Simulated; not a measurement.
# Te6Cr2Ge2, LDA: a self-consistent calculation at fixed positions

Program: an electronic-structure code (development build), plane waves with its own PAW datasets. The cell is strained, with displaced atoms. It was generated, and needn't be a real material.

## Input

Lengths are in Å, energies in eV and positions fractional. Keys for the starting density, mixing and convergence are left out.

```yaml
crystal:
  lattice:
    - [6.79993, 0.00577, 0.07194]
    - [-3.394968, 5.864044, -0.004222]
    - [-3.3263, 1.989448, 6.715002]
  atoms:
    - { symbol: Te, position: [0.906365, 0.677715, 0.793074] }
    - { symbol: Te, position: [0.208936, 0.477093, 0.709044] }
    - { symbol: Te, position: [0.536878, 0.089779, 0.763536] }
    - { symbol: Te, position: [0.116335, 0.28793, 0.250472] }
    - { symbol: Te, position: [0.700782, 0.56693, 0.265939] }
    - { symbol: Te, position: [0.395045, 0.931595, 0.227439] }
    - { symbol: Cr, position: [0.342695, 0.652393, 0.027245] }
    - { symbol: Cr, position: [0.660216, 0.308021, 0.022845] }
    - { symbol: Ge, position: [0.033398, 0.957268, 0.172682] }
    - { symbol: Ge, position: [0.956116, 0.111249, 0.76989] }
kpoints:
  mp_grid: { grid: [3, 3, 3], shift: [0.0, 0.5, 0.0] }
magnetization:
  spin_polarized: false
scf:
  occupations: { method: gaussian, width: 0.0274 }
  lower_state_search: "off"
hamiltonian:
  pseudopotentials: { kind: paw }
  xc: lda
basis:
  ecutwfc: 420
```

## Result

- Free energy: -56036.0605 eV per cell, -5603.6060 eV per atom (its zero depends on the PAW datasets)
- Energy extrapolated to zero smearing: -56036.0563 eV per cell
- Valence electrons: 152
- k-points at the start of the run: 14
- Spin: not polarised

Electrons near each atom are the smooth valence density's integral over a sphere (radii in Å: Te 1.40, Cr 1.40, Ge 1.40). The spheres may overlap, only waves up to 11 Å⁻¹ are summed, and the values aren't ionic charges.

| Atom | Electrons |
|---|---|
| Te 1 | 14.12 |
| Te 2 | 14.32 |
| Te 3 | 14.10 |
| Te 4 | 14.29 |
| Te 5 | 14.19 |
| Te 6 | 14.26 |
| Cr 7 | 13.42 |
| Cr 8 | 13.23 |
| Ge 9 | 13.37 |
| Ge 10 | 13.24 |

Long-wave Fourier components of the smooth valence density, as the integral over the cell of the density times exp(-iG·r), in electrons:

| h k l | d, Å | Re | Im |
|---|---|---|---|
| 0 0 1 | 6.739 | 34.7 | -3.42 |
| 1 0 0 | 5.688 | 7.36 | -5.92 |
| 1 -1 -1 | 5.625 | 2.68 | 9.06 |
| 0 1 0 | 5.618 | -1.21 | -5.07 |
| 1 -1 0 | 5.111 | -3.99 | 0.61 |
| 0 1 1 | 5.098 | 7.13 | -0.73 |
| 1 0 -1 | 5.035 | 1.75 | -6.10 |
| 1 0 1 | 3.881 | -12.3 | 9.62 |
| 0 1 -1 | 3.809 | -4.77 | 4.71 |
| 1 -1 -2 | 3.808 | -20.2 | -1.34 |
| 2 -1 -1 | 3.399 | 17.3 | -5.19 |
| 1 1 0 | 3.392 | 4.90 | -4.53 |
| 1 -2 -1 | 3.388 | 12.5 | -6.87 |
| 0 0 2 | 3.369 | -54.6 | -11.0 |

This state isn't known to be the ground state. Spin polarisation was switched off, and a magnetic state may lie much lower.
